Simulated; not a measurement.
# Sc2Cu2, r2SCAN: a self-consistent calculation at fixed positions

Program: an electronic-structure code (development build), plane waves with its own PAW datasets. The cell matches entry 1523972 of the Crystallography Open Database, at 0.992 times its volume per atom.

## Input

Lengths are in Å, energies in eV and positions fractional. Keys for the starting density, mixing and convergence are left out.

```yaml
crystal:
  lattice:
    - [3.246714, 0.0, 0.0]
    - [0.0, 6.493428, 0.0]
    - [0.0, 0.0, 3.246714]
  atoms:
    - { symbol: Sc, position: [0.5, 0.25, 0.5] }
    - { symbol: Sc, position: [0.5, 0.75, 0.5] }
    - { symbol: Cu, position: [0.0, 0.0, 0.0] }
    - { symbol: Cu, position: [0.0, 0.5, 0.0] }
kpoints:
  mp_grid: { grid: [6, 3, 6], shift: [0.0, 0.0, 0.0] }
magnetization:
  spin_polarized: true
  magnetic_field: 6.08
scf:
  occupations: { method: fermi_dirac }
hamiltonian:
  pseudopotentials: { kind: paw }
  xc: r2scan
basis:
  ecutwfc: 500
```

## Result

- Free energy: -17544.7643 eV per cell, -4386.1911 eV per atom (its zero depends on the PAW datasets)
- Energy extrapolated to zero smearing: -17544.7115 eV per cell
- Valence electrons: 60
- k-points at the start of the run: 20
- Spin: collinear, with every site's spin moment under 0.01 μB

Electrons near each atom are the smooth valence density's integral over a sphere (radii in Å: Sc 1.40, Cu 1.40). The spheres may overlap, only waves up to 11 Å⁻¹ are summed, and the values aren't ionic charges.

| Atom | Electrons |
|---|---|
| Sc 1 | 9.55 |
| Sc 2 | 9.55 |
| Cu 3 | 18.56 |
| Cu 4 | 18.56 |

Long-wave Fourier components of the smooth valence density, as its integral over the cell times exp(-iG·r), in electrons:

| h k l | d, Å | Re | Im |
|---|---|---|---|
| 0 0 1 | 3.247 | 16.9 | 0.00 |
| 0 2 0 | 3.247 | 16.9 | 0.00 |
| 1 0 0 | 3.247 | 16.9 | 0.00 |
| 0 2 1 | 2.296 | 34.7 | 0.00 |
| 0 2 -1 | 2.296 | 34.7 | 0.00 |
| 1 0 1 | 2.296 | 34.7 | 0.00 |
| 1 0 -1 | 2.296 | 34.7 | 0.00 |
| 1 2 0 | 2.296 | 34.7 | 0.00 |
| 1 -2 0 | 2.296 | 34.7 | 0.00 |
| 1 2 1 | 1.875 | 13.9 | 0.00 |
| 1 2 -1 | 1.875 | 13.9 | 0.00 |
| 1 -2 1 | 1.875 | 13.9 | 0.00 |
| 1 -2 -1 | 1.875 | 13.9 | 0.00 |
| 0 0 2 | 1.623 | 24.4 | 0.00 |

This state isn't known to be the ground state.
